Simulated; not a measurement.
# Bi2As2Tl8, r2SCAN: a self-consistent calculation at fixed positions

Program: an electronic-structure code (development build), plane waves with its own PAW datasets. The cell is a known structure type with other elements put in, at an estimated volume. It was generated, and needn't be a real material.

## Input

Lengths are in Å, energies in eV and positions fractional. Keys for the starting density, mixing and convergence are left out.

```yaml
crystal:
  lattice:
    - [0.0, 5.985631, 0.0]
    - [6.689174, 0.0, 0.0]
    - [-1.946704, 2.992816, -7.118477]
  atoms:
    - { symbol: Bi, position: [0.7625, 0.75, 0.5] }
    - { symbol: Bi, position: [0.2375, 0.25, 0.5] }
    - { symbol: As, position: [0.0, 0.0, 0.0] }
    - { symbol: As, position: [0.5, 0.5, 0.0] }
    - { symbol: Tl, position: [0.996, 0.966, 0.69] }
    - { symbol: Tl, position: [0.186, 0.534, 0.31] }
    - { symbol: Tl, position: [0.004, 0.034, 0.31] }
    - { symbol: Tl, position: [0.814, 0.466, 0.69] }
    - { symbol: Tl, position: [0.354, 0.178, 0.876] }
    - { symbol: Tl, position: [0.73, 0.322, 0.124] }
    - { symbol: Tl, position: [0.646, 0.822, 0.124] }
    - { symbol: Tl, position: [0.27, 0.678, 0.876] }
kpoints:
  mp_grid: { grid: [3, 3, 3], shift: [0.0, 0.5, 0.5] }
magnetization:
  spin_polarized: false
scf:
  occupations: { method: fermi_dirac }
  lower_state_search: "off"
hamiltonian:
  pseudopotentials: { kind: paw }
  xc: r2scan
basis:
  ecutwfc: 500
```

## Result

- Free energy: -126204.7805 eV per cell, -10517.0650 eV per atom (its zero depends on the PAW datasets)
- Energy extrapolated to zero smearing: -126204.7114 eV per cell
- Valence electrons: 164
- k-points at the start of the run: 10
- Spin: not polarised

Electrons near each atom are the smooth valence density's integral over a sphere (radii in Å: Bi 1.40, As 1.40, Tl 1.40). The spheres may overlap, only waves up to 11 Å⁻¹ are summed, and the values aren't ionic charges.

| Atom | Electrons |
|---|---|
| Bi 1 | 13.14 |
| Bi 2 | 13.14 |
| As 3 | 14.98 |
| As 4 | 14.98 |
| Tl 5 | 11.65 |
| Tl 6 | 11.65 |
| Tl 7 | 11.65 |
| Tl 8 | 11.65 |
| Tl 9 | 11.58 |
| Tl 10 | 11.58 |
| Tl 11 | 11.58 |
| Tl 12 | 11.58 |

Long-wave Fourier components of the smooth valence density, as its integral over the cell times exp(-iG·r), in electrons:

| h k l | d, Å | Re | Im |
|---|---|---|---|
| 0 0 1 | 7.119 | 16.9 | 0.00 |
| 1 0 0 | 5.518 | 15.6 | 0.00 |
| 1 0 1 | 5.518 | -15.6 | 0.00 |
| 1 1 0 | 4.423 | 17.0 | 0.00 |
| 1 -1 1 | 4.423 | 17.0 | 0.00 |
| 1 1 1 | 3.997 | 44.0 | 0.00 |
| 1 -1 0 | 3.997 | 44.0 | 0.00 |
| 1 0 2 | 3.719 | 25.3 | 0.00 |
| 1 0 -1 | 3.719 | -25.3 | 0.00 |
| 0 0 2 | 3.559 | 17.5 | 0.00 |
| 1 1 -1 | 3.555 | 30.5 | 0.00 |
| 1 -1 2 | 3.555 | 30.5 | 0.00 |
| 0 2 -1 | 3.282 | 10.1 | 0.00 |
| 0 2 0 | 3.226 | 12.9 | 0.00 |

This state isn't known to be the ground state.
